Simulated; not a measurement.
# S2F2Ce2, HSE06: a self-consistent calculation at fixed positions

Program: an electronic-structure code (development build), plane waves with its own PAW datasets. The cell is a known structure type with other elements put in, at an estimated volume. It was generated, and needn't be a real material.

## Input

Lengths are in Å, energies in eV and positions fractional. Keys for the starting density, mixing and convergence are left out.

```yaml
crystal:
  lattice:
    - [3.919679, 0.0, 0.0]
    - [0.0, 3.919679, 0.0]
    - [0.0, 0.0, 6.882052]
  atoms:
    - { symbol: S, position: [0.25, 0.25, 0.6486] }
    - { symbol: S, position: [0.75, 0.75, 0.3514] }
    - { symbol: F, position: [0.75, 0.25, 0.0] }
    - { symbol: F, position: [0.25, 0.75, 0.0] }
    - { symbol: Ce, position: [0.25, 0.25, 0.23007], spin: 1.0 }
    - { symbol: Ce, position: [0.75, 0.75, 0.76993], spin: -1.0 }
kpoints:
  mp_grid: { grid: [5, 5, 3], shift: [0, 0, 0] }
magnetization:
  spin_polarized: true
scf:
  occupations: { method: fermi_dirac, width: 0.0151 }
hamiltonian:
  pseudopotentials: { kind: paw }
  xc: hse06
basis:
  ecutwfc: 420
```

## Result

- Free energy: -16593.2129 eV per cell, -2765.5355 eV per atom (its zero depends on the PAW datasets)
- Energy extrapolated to zero smearing: -16593.2129 eV per cell
- Valence electrons: 50
- k-points at the start of the run: 12
- Spin: collinear
- Total spin moment of the cell: about 0.0 μB

Electrons near each atom are the smooth valence density's integral over a sphere (radii in Å: S 1.32, F 0.96, Ce 1.40). The spheres may overlap, only waves up to 11 Å⁻¹ are summed, and the values aren't ionic charges. The spin moments are the program's own, from other spheres that don't overlap.

| Atom | Electrons | Spin moment, μB |
|---|---|---|
| S 1 | 5.49 | 0.01 |
| S 2 | 5.49 | -0.01 |
| F 3 | 6.78 | 0.00 |
| F 4 | 6.78 | 0.00 |
| Ce 5 | 9.23 | 0.95 |
| Ce 6 | 9.23 | -0.95 |

Long-wave Fourier components of the smooth valence density, as its integral over the cell times exp(-iG·r), in electrons:

| h k l | d, Å | Re | Im |
|---|---|---|---|
| 0 0 1 | 6.882 | 9.53 | 0.00 |
| 0 0 2 | 3.441 | -1.18 | 0.00 |
| 0 1 1 | 3.406 | -5.65 | 0.00 |
| 0 1 -1 | 3.406 | 5.65 | 0.00 |
| 1 0 1 | 3.406 | -5.65 | 0.00 |
| 1 0 -1 | 3.406 | 5.65 | 0.00 |
| 1 1 0 | 2.772 | -2.09 | 0.00 |
| 1 -1 0 | 2.772 | 2.09 | 0.00 |
| 0 1 2 | 2.586 | -5.50 | 0.00 |
| 0 1 -2 | 2.586 | 5.50 | 0.00 |
| 1 0 2 | 2.586 | -5.50 | 0.00 |
| 1 0 -2 | 2.586 | 5.50 | 0.00 |
| 1 1 1 | 2.571 | 11.5 | 0.00 |
| 1 1 -1 | 2.571 | 11.5 | 0.00 |

This state isn't known to be the ground state. A hybrid can settle in a wrong state on a partly filled d or f shell, so these values are doubtful.
